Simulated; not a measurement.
# WGe2, a composed functional: a self-consistent calculation at fixed positions

Program: an electronic-structure code (development build), plane waves with its own PAW datasets. The cell is a known structure type with other elements put in, at an estimated volume. It was generated, and needn't be a real material.

## Input

Lengths are in Å, energies in eV and positions fractional. Keys for the starting density, mixing and convergence are left out.

```yaml
crystal:
  lattice:
    - [0.0, 3.302743, 0.0]
    - [3.302743, 0.0, 0.0]
    - [1.651372, 1.651372, -4.05131]
  atoms:
    - { symbol: W, position: [0.0, 0.0, 0.0] }
    - { symbol: Ge, position: [0.333, 0.333, 0.334] }
    - { symbol: Ge, position: [0.667, 0.667, 0.666] }
kpoints:
  mp_grid: { grid: [6, 6, 5], shift: [0.5, 0.5, 0.5] }
magnetization:
  spin_polarized: false
scf:
  occupations: { method: fermi_dirac }
  lower_state_search: "off"
hamiltonian:
  pseudopotentials: { kind: paw }
  xc: { exchange: { pbe: 0.87, rpbe: 0.13 }, correlation: pbe }
basis:
  ecutwfc: 420
```

## Result

- Free energy: -18977.6236 eV per cell, -6325.8745 eV per atom (its zero depends on the PAW datasets)
- Energy extrapolated to zero smearing: -18977.6093 eV per cell
- Valence electrons: 42
- k-points at the start of the run: 54
- Spin: not polarised

Electrons near each atom are the smooth valence density's integral over a sphere (radii in Å: W 1.40, Ge 1.40). The spheres may overlap, only waves up to 11 Å⁻¹ are summed, and the values aren't ionic charges.

| Atom | Electrons |
|---|---|
| W 1 | 12.58 |
| Ge 2 | 13.40 |
| Ge 3 | 13.40 |

Long-wave Fourier components of the smooth valence density, as its integral over the cell times exp(-iG·r), in electrons:

| h k l | d, Å | Re | Im |
|---|---|---|---|
| 0 0 1 | 4.051 | -1.57 | 0.00 |
| 0 1 1 | 3.058 | -2.21 | 0.00 |
| 1 0 0 | 3.058 | -2.21 | 0.00 |
| 0 1 0 | 3.058 | -2.21 | 0.00 |
| 1 0 1 | 3.058 | -2.21 | 0.00 |
| 1 1 1 | 2.335 | 21.6 | 0.00 |
| 1 -1 0 | 2.335 | 21.6 | 0.00 |
| 0 1 2 | 2.091 | 19.3 | 0.00 |
| 0 1 -1 | 2.091 | 19.3 | 0.00 |
| 1 0 -1 | 2.091 | 19.3 | 0.00 |
| 1 0 2 | 2.091 | 19.3 | 0.00 |
| 0 0 2 | 2.026 | -3.43 | 0.00 |
| 1 1 0 | 2.023 | -3.46 | 0.00 |
| 1 1 2 | 2.023 | -3.46 | 0.00 |

This state isn't known to be the ground state.
